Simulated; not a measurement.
# Bi2Pr2Te2, PBE: a self-consistent calculation at fixed positions

Program: an electronic-structure code (development build), plane waves with its own PAW datasets. The cell is a known structure type with other elements put in, then strained and with its atoms displaced. It was generated, and needn't be a real material.

## Input

Lengths are in Å, energies in eV and positions fractional. Keys for the starting density, mixing and convergence are left out.

```yaml
crystal:
  lattice:
    - [4.416793, -0.07779, -0.061439]
    - [-0.07779, 4.271249, 0.076496]
    - [-0.129996, 0.161854, 9.457427]
  atoms:
    - { symbol: Bi, position: [0.999728, 0.005412, 0.990583] }
    - { symbol: Bi, position: [0.510719, 0.541552, 0.990314] }
    - { symbol: Pr, position: [0.025565, 0.491605, 0.29409] }
    - { symbol: Pr, position: [0.534903, 0.11188, 0.701312] }
    - { symbol: Te, position: [0.996243, 0.580932, 0.569229] }
    - { symbol: Te, position: [0.543238, 0.045174, 0.374943] }
kpoints:
  mp_grid: { grid: [4, 4, 2], shift: [0.5, 0.0, 0.5] }
magnetization:
  spin_polarized: false
scf:
  occupations: { method: fermi_dirac }
  lower_state_search: "off"
hamiltonian:
  pseudopotentials: { kind: paw }
  xc: pbe
basis:
  ecutwfc: 420
```

## Result

- Free energy: -52625.7280 eV per cell, -8770.9547 eV per atom (its zero depends on the PAW datasets)
- Energy extrapolated to zero smearing: -52625.2459 eV per cell
- Valence electrons: 88
- k-points at the start of the run: 16
- Spin: not polarised

Electrons near each atom are the smooth valence density's integral over a sphere (radii in Å: Bi 1.40, Pr 1.40, Te 1.40). The spheres may overlap, only waves up to 11 Å⁻¹ are summed, and the values aren't ionic charges.

| Atom | Electrons |
|---|---|
| Bi 1 | 12.95 |
| Bi 2 | 12.96 |
| Pr 3 | 10.56 |
| Pr 4 | 10.40 |
| Te 5 | 14.33 |
| Te 6 | 14.28 |

Long-wave Fourier components of the smooth valence density, as its integral over the cell times exp(-iG·r), in electrons:

| h k l | d, Å | Re | Im |
|---|---|---|---|
| 0 0 1 | 9.450 | -3.23 | -2.75 |
| 0 0 2 | 4.725 | 15.7 | 5.30 |
| 1 0 0 | 4.413 | 0.60 | 4.82 |
| 0 1 0 | 4.267 | -0.59 | -0.92 |
| 1 0 -1 | 4.040 | -1.68 | -0.09 |
| 1 0 1 | 3.958 | -3.18 | -3.61 |
| 0 1 1 | 3.940 | 1.54 | 1.91 |
| 0 1 -1 | 3.840 | 2.49 | 0.32 |
| 1 0 -2 | 3.269 | 7.60 | 11.2 |
| 0 1 2 | 3.222 | 0.21 | 18.9 |
| 1 0 2 | 3.183 | 4.89 | -10.1 |
| 0 0 3 | 3.150 | 29.7 | 5.87 |
| 1 -1 0 | 3.123 | -12.8 | -4.69 |
| 0 1 -2 | 3.114 | -8.00 | -1.86 |

This state isn't known to be the ground state.
